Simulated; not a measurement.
# PdSr5Bi3, a composed functional: a self-consistent calculation at fixed positions

Program: an electronic-structure code (development build), plane waves with its own PAW datasets. The system is an isolated atom, molecule or cluster in a periodic box.

## Input

Lengths are in Å, energies in eV and positions fractional. Keys for the starting density, mixing and convergence are left out.

```yaml
crystal:
  lattice:
    - [22.139418, 0.0, 0.0]
    - [0.0, 22.139418, 0.0]
    - [0.0, 0.0, 22.139418]
  atoms:
    - { symbol: Pd, position: [0.5, 0.5, 0.5], spin: 1 }
    - { symbol: Sr, position: [0.499989374, 0.622706639, 0.403854678] }
    - { symbol: Bi, position: [0.393727574, 0.561344117, 0.403854678] }
    - { symbol: Sr, position: [0.393727574, 0.438655883, 0.403854678] }
    - { symbol: Bi, position: [0.499989374, 0.377293361, 0.403854678] }
    - { symbol: Sr, position: [0.606251173, 0.438655883, 0.403854678] }
    - { symbol: Bi, position: [0.606251173, 0.561344117, 0.403854678] }
    - { symbol: Sr, position: [0.499989374, 0.254605128, 0.403854678] }
    - { symbol: Sr, position: [0.287465775, 0.622706639, 0.403854678] }
kpoints:
  mp_grid: { grid: [1, 1, 1], shift: [0.0, 0.0, 0.0] }
magnetization:
  spin_polarized: true
scf:
  occupations: { method: fermi_dirac }
hamiltonian:
  pseudopotentials: { kind: paw }
  xc:
    exchange: { pbe: { weight: 1.0, kappa: 1.214, mu: 0.2076 } }
    correlation: pbesol
basis:
  ecutwfc: 420
```

## Result

- Free energy: -61917.5584 eV per cell, -6879.7287 eV per atom (its zero depends on the PAW datasets)
- Energy extrapolated to zero smearing: -61917.4158 eV per cell
- Valence electrons: 113
- k-points at the start of the run: 1
- Spin: collinear, with every site's spin moment under 0.01 μB

Electrons near each atom are the smooth valence density's integral over a sphere (radii in Å: Pd 1.40, Sr 1.40, Bi 1.40). The spheres may overlap, only waves up to 11 Å⁻¹ are summed, and the values aren't ionic charges.

| Atom | Electrons |
|---|---|
| Pd 1 | 17.00 |
| Sr 2 | 8.23 |
| Bi 3 | 13.23 |
| Sr 4 | 8.22 |
| Bi 5 | 13.23 |
| Sr 6 | 8.23 |
| Bi 7 | 13.06 |
| Sr 8 | 8.08 |
| Sr 9 | 8.08 |

Long-wave Fourier components of the smooth valence density, as its integral over the cell times exp(-iG·r), in electrons:

| h k l | d, Å | Re | Im |
|---|---|---|---|
| 0 0 1 | 22.139 | -94.7 | -53.0 |
| 0 1 0 | 22.139 | -88.7 | -2.54 |
| 1 0 0 | 22.139 | -93.4 | -9.29 |
| 0 1 1 | 15.655 | 73.7 | 41.6 |
| 0 1 -1 | 15.655 | 76.5 | -37.5 |
| 1 0 1 | 15.655 | 73.6 | 49.6 |
| 1 0 -1 | 15.655 | 84.0 | -34.6 |
| 1 1 0 | 15.655 | 78.9 | 15.0 |
| 1 -1 0 | 15.655 | 66.3 | -1.98 |
| 1 1 1 | 12.782 | -58.7 | -46.3 |
| 1 1 -1 | 12.782 | -75.6 | 22.0 |
| 1 -1 1 | 12.782 | -58.1 | -25.5 |
| 1 -1 -1 | 12.782 | -55.9 | 28.7 |
| 0 0 2 | 11.070 | 49.0 | 83.0 |

This state isn't known to be the ground state.
